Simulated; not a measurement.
# Ag3VSe4, PBE: a self-consistent calculation at fixed positions

Program: an electronic-structure code (development build), plane waves with its own PAW datasets. The cell is a known structure type with other elements put in, then strained and with its atoms displaced. It was generated, and needn't be a real material.

## Input

Lengths are in Å, energies in eV and positions fractional. Keys for the starting density, mixing and convergence are left out.

```yaml
crystal:
  lattice:
    - [5.905444, -0.021182, -0.05201]
    - [-0.021182, 5.908638, -0.053502]
    - [-0.05201, -0.053502, 5.924726]
  atoms:
    - { symbol: Ag, position: [0.987932, 0.465947, 0.517511] }
    - { symbol: Ag, position: [0.50317, 0.999746, 0.49099] }
    - { symbol: Ag, position: [0.476324, 0.544673, 0.9744] }
    - { symbol: V, position: [0.528065, 0.514662, 0.505615] }
    - { symbol: Se, position: [0.244085, 0.197114, 0.264998] }
    - { symbol: Se, position: [0.267103, 0.76331, 0.737267] }
    - { symbol: Se, position: [0.710602, 0.736333, 0.239044] }
    - { symbol: Se, position: [0.781407, 0.251812, 0.743708] }
kpoints:
  mp_grid: { grid: [3, 3, 3], shift: [0.0, 0.0, 0.5] }
magnetization:
  spin_polarized: false
scf:
  occupations: { method: gaussian, width: 0.0579 }
  lower_state_search: "off"
hamiltonian:
  pseudopotentials: { kind: paw }
  xc: pbe
basis:
  ecutwfc: 420
```

## Result

- Free energy: -47560.5177 eV per cell, -5945.0647 eV per atom (its zero depends on the PAW datasets)
- Energy extrapolated to zero smearing: -47560.5177 eV per cell
- Valence electrons: 134
- k-points at the start of the run: 14
- Spin: not polarised

Electrons near each atom are the smooth valence density's integral over a sphere (radii in Å: Ag 1.40, V 1.40, Se 1.40). The spheres may overlap, only waves up to 11 Å⁻¹ are summed, and the values aren't ionic charges.

| Atom | Electrons |
|---|---|
| Ag 1 | 18.27 |
| Ag 2 | 18.36 |
| Ag 3 | 18.29 |
| V 4 | 12.08 |
| Se 5 | 14.97 |
| Se 6 | 15.20 |
| Se 7 | 15.21 |
| Se 8 | 15.16 |

Long-wave Fourier components of the smooth valence density, as its integral over the cell times exp(-iG·r), in electrons:

| h k l | d, Å | Re | Im |
|---|---|---|---|
| 0 0 1 | 5.923 | -30.3 | 4.03 |
| 0 1 0 | 5.908 | -22.6 | 2.76 |
| 1 0 0 | 5.905 | -29.5 | 0.46 |
| 0 1 -1 | 4.221 | -5.79 | 15.3 |
| 1 0 -1 | 4.219 | -5.07 | -6.46 |
| 1 -1 0 | 4.192 | -6.92 | 8.89 |
| 1 1 0 | 4.161 | -3.96 | -22.7 |
| 0 1 1 | 4.145 | -4.98 | 0.54 |
| 1 0 1 | 4.145 | -5.13 | 0.72 |
| 1 1 -1 | 3.446 | 33.1 | -42.1 |
| 1 -1 1 | 3.422 | 26.6 | -39.8 |
| 1 -1 -1 | 3.421 | 36.7 | 48.9 |
| 1 1 1 | 3.365 | 27.5 | 51.0 |
| 0 0 2 | 2.962 | 1.98 | 0.01 |

This state isn't known to be the ground state.
